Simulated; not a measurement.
# YPd2Si2, PBE: a self-consistent calculation at fixed positions

Program: an electronic-structure code (development build), plane waves with its own PAW datasets. The cell is strained, with displaced atoms. It was generated, and needn't be a real material.

## Input

Lengths are in Å, energies in eV and positions fractional. Keys for the starting density, mixing and convergence are left out.

```yaml
crystal:
  lattice:
    - [0.064556, 4.107936, -0.178648]
    - [4.072879, 0.064556, -0.017704]
    - [2.089838, 2.299367, -5.167285]
  atoms:
    - { symbol: "Y", position: [0.031109, 0.999911, 0.022176] }
    - { symbol: Pd, position: [0.716917, 0.2469, 0.51719] }
    - { symbol: Pd, position: [0.23489, 0.738984, 0.49985] }
    - { symbol: Si, position: [0.339722, 0.334164, 0.265551] }
    - { symbol: Si, position: [0.604298, 0.599229, 0.781576] }
kpoints:
  mp_grid: { grid: [5, 5, 4], shift: [0.5, 0.0, 0.0] }
magnetization:
  spin_polarized: false
scf:
  occupations: { method: fermi_dirac }
  lower_state_search: "off"
hamiltonian:
  pseudopotentials: { kind: paw }
  xc: pbe
basis:
  ecutwfc: 420
```

## Result

- Free energy: -19070.2008 eV per cell, -3814.0402 eV per atom (its zero depends on the PAW datasets)
- Energy extrapolated to zero smearing: -19070.1564 eV per cell
- Valence electrons: 55
- k-points at the start of the run: 51
- Spin: not polarised

Electrons near each atom are the smooth valence density's integral over a sphere (radii in Å: Y 1.40, Pd 1.40, Si 1.40). The spheres may overlap, only waves up to 11 Å⁻¹ are summed, and the values aren't ionic charges.

| Atom | Electrons |
|---|---|
| Y 1 | 8.88 |
| Pd 2 | 17.65 |
| Pd 3 | 17.66 |
| Si 4 | 3.88 |
| Si 5 | 3.69 |

Long-wave Fourier components of the smooth valence density, as its integral over the cell times exp(-iG·r), in electrons:

| h k l | d, Å | Re | Im |
|---|---|---|---|
| 0 0 1 | 5.055 | -22.2 | 0.46 |
| 1 0 1 | 3.913 | 3.50 | -2.36 |
| 0 1 1 | 3.785 | 5.89 | -1.13 |
| 0 1 0 | 3.768 | 3.54 | -0.54 |
| 1 0 0 | 3.688 | 2.53 | -1.93 |
| 1 1 1 | 2.933 | -15.9 | -4.42 |
| 1 -1 0 | 2.844 | -15.5 | -3.41 |
| 1 0 2 | 2.718 | 6.18 | -2.19 |
| 1 1 2 | 2.613 | 24.6 | -0.17 |
| 0 1 2 | 2.604 | 2.19 | -1.09 |
| 0 1 -1 | 2.588 | 4.46 | 0.85 |
| 1 -1 1 | 2.538 | 23.9 | -0.30 |
| 0 0 2 | 2.527 | 22.5 | -2.91 |
| 1 0 -1 | 2.500 | 6.89 | 0.44 |

This state isn't known to be the ground state.
